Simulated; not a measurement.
# Ge2Br2P4, revPBE: a self-consistent calculation at fixed positions

Program: an electronic-structure code (development build), plane waves with its own PAW datasets. The cell is a known structure type with other elements put in, at an estimated volume. It was generated, and needn't be a real material.

## Input

Lengths are in Å, energies in eV and positions fractional. Keys for the starting density, mixing and convergence are left out.

```yaml
crystal:
  lattice:
    - [0.0, 5.908724, 0.0]
    - [5.908724, 0.0, 0.0]
    - [2.954362, 2.954362, -5.542646]
  atoms:
    - { symbol: Ge, position: [0.5, 0.5, 0.0] }
    - { symbol: Ge, position: [0.25, 0.75, 0.5] }
    - { symbol: Br, position: [0.0, 0.0, 0.0] }
    - { symbol: Br, position: [0.75, 0.25, 0.5] }
    - { symbol: P, position: [0.375, 0.4089, 0.75] }
    - { symbol: P, position: [0.5911, 0.125, 0.25] }
    - { symbol: P, position: [0.875, 0.8411, 0.75] }
    - { symbol: P, position: [0.1589, 0.625, 0.25] }
kpoints:
  mp_grid: { grid: [4, 4, 3], shift: [0.0, 0.0, 0.0] }
magnetization:
  spin_polarized: false
scf:
  occupations: { method: fermi_dirac }
  lower_state_search: "off"
hamiltonian:
  pseudopotentials: { kind: paw }
  xc: revpbe
basis:
  ecutwfc: 420
```

## Result

- Free energy: -17200.2135 eV per cell, -2150.0267 eV per atom (its zero depends on the PAW datasets)
- Energy extrapolated to zero smearing: -17200.1356 eV per cell
- Valence electrons: 62
- k-points at the start of the run: 17
- Spin: not polarised

Electrons near each atom are the smooth valence density's integral over a sphere (radii in Å: Ge 1.40, Br 1.40, P 1.39). The spheres may overlap, only waves up to 11 Å⁻¹ are summed, and the values aren't ionic charges.

| Atom | Electrons |
|---|---|
| Ge 1 | 13.04 |
| Ge 2 | 13.04 |
| Br 3 | 6.06 |
| Br 4 | 6.06 |
| P 5 | 4.34 |
| P 6 | 4.34 |
| P 7 | 4.34 |
| P 8 | 4.34 |

Long-wave Fourier components of the smooth valence density, as its integral over the cell times exp(-iG·r), in electrons:

| h k l | d, Å | Re | Im |
|---|---|---|---|
| 0 1 0 | 5.214 | -7.96 | 7.95 |
| 0 1 1 | 5.214 | -7.95 | -7.95 |
| 1 0 0 | 5.214 | -7.95 | -7.96 |
| 1 0 1 | 5.214 | -7.95 | 7.95 |
| 1 1 0 | 3.336 | 27.0 | 8.31 |
| 1 1 2 | 3.336 | 27.0 | -8.31 |
| 1 -1 1 | 3.336 | 27.0 | 8.31 |
| 1 -1 -1 | 3.336 | 27.0 | -8.31 |
| 0 1 2 | 3.133 | -6.28 | 6.28 |
| 0 1 -1 | 3.133 | -6.28 | -6.28 |
| 1 0 2 | 3.133 | -6.28 | -6.28 |
| 1 0 -1 | 3.133 | -6.28 | 6.28 |
| 0 2 1 | 2.954 | 18.2 | 0.00 |
| 2 0 1 | 2.954 | 18.2 | 0.00 |

This state isn't known to be the ground state.
